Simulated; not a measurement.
# K2PtS2, a composed functional: a self-consistent calculation at fixed positions

Program: an electronic-structure code (development build), plane waves with its own PAW datasets. The cell is a slab in vacuum. It was generated, and needn't be a real material.

## Input

Lengths are in Å, energies in eV and positions fractional. Keys for the starting density, mixing and convergence are left out.

```yaml
crystal:
  lattice:
    - [3.548856, 0.0, 0.0]
    - [-1.681822, -5.810763, 0.0]
    - [0.0, 0.0, 15.842853]
  atoms:
    - { symbol: K, position: [0.926127, 0.874425, 0.288088] }
    - { symbol: K, position: [0.66148, 0.431951, 0.155295] }
    - { symbol: Pt, position: [0.889483, 0.04938, 0.031124] }
    - { symbol: S, position: [0.168694, 0.427299, 0.304946] }
    - { symbol: S, position: [0.420954, 0.852654, 0.1189] }
kpoints:
  mp_grid: { grid: [5, 3, 1], shift: [0.5, 0.5, 0.0] }
magnetization:
  spin_polarized: false
scf:
  occupations: { method: fermi_dirac }
  lower_state_search: "off"
hamiltonian:
  pseudopotentials: { kind: paw }
  xc: { exchange: r2scan, correlation: pbe }
basis:
  ecutwfc: 500
```

## Result

- Free energy: -17431.8739 eV per cell, -3486.3748 eV per atom (its zero depends on the PAW datasets)
- Energy extrapolated to zero smearing: -17431.8166 eV per cell
- Valence electrons: 48
- k-points at the start of the run: 8
- Spin: not polarised

Electrons near each atom are the smooth valence density's integral over a sphere (radii in Å: K 1.40, Pt 1.40, S 1.32). The spheres may overlap, only waves up to 11 Å⁻¹ are summed, and the values aren't ionic charges.

| Atom | Electrons |
|---|---|
| K 1 | 7.85 |
| K 2 | 7.90 |
| Pt 3 | 16.80 |
| S 4 | 5.11 |
| S 5 | 5.32 |

Long-wave Fourier components of the smooth valence density, as its integral over the cell times exp(-iG·r), in electrons:

| h k l | d, Å | Re | Im |
|---|---|---|---|
| 0 0 1 | 15.843 | 22.4 | -28.6 |
| 0 0 2 | 7.921 | 1.47 | -12.0 |
| 0 1 0 | 5.811 | 11.6 | -0.92 |
| 0 1 1 | 5.455 | 15.1 | -3.91 |
| 0 1 -1 | 5.455 | 11.0 | -3.75 |
| 0 0 3 | 5.281 | 11.4 | -5.81 |
| 0 1 2 | 4.685 | 12.1 | -8.01 |
| 0 1 -2 | 4.685 | 15.9 | -2.84 |
| 0 0 4 | 3.961 | 5.55 | -14.6 |
| 0 1 3 | 3.908 | 11.4 | -7.08 |
| 0 1 -3 | 3.908 | 17.5 | 4.83 |
| 1 0 0 | 3.409 | 10.2 | 10.6 |
| 1 -1 0 | 3.379 | 9.28 | 7.55 |
| 1 0 1 | 3.333 | 7.66 | 5.64 |

This state isn't known to be the ground state.
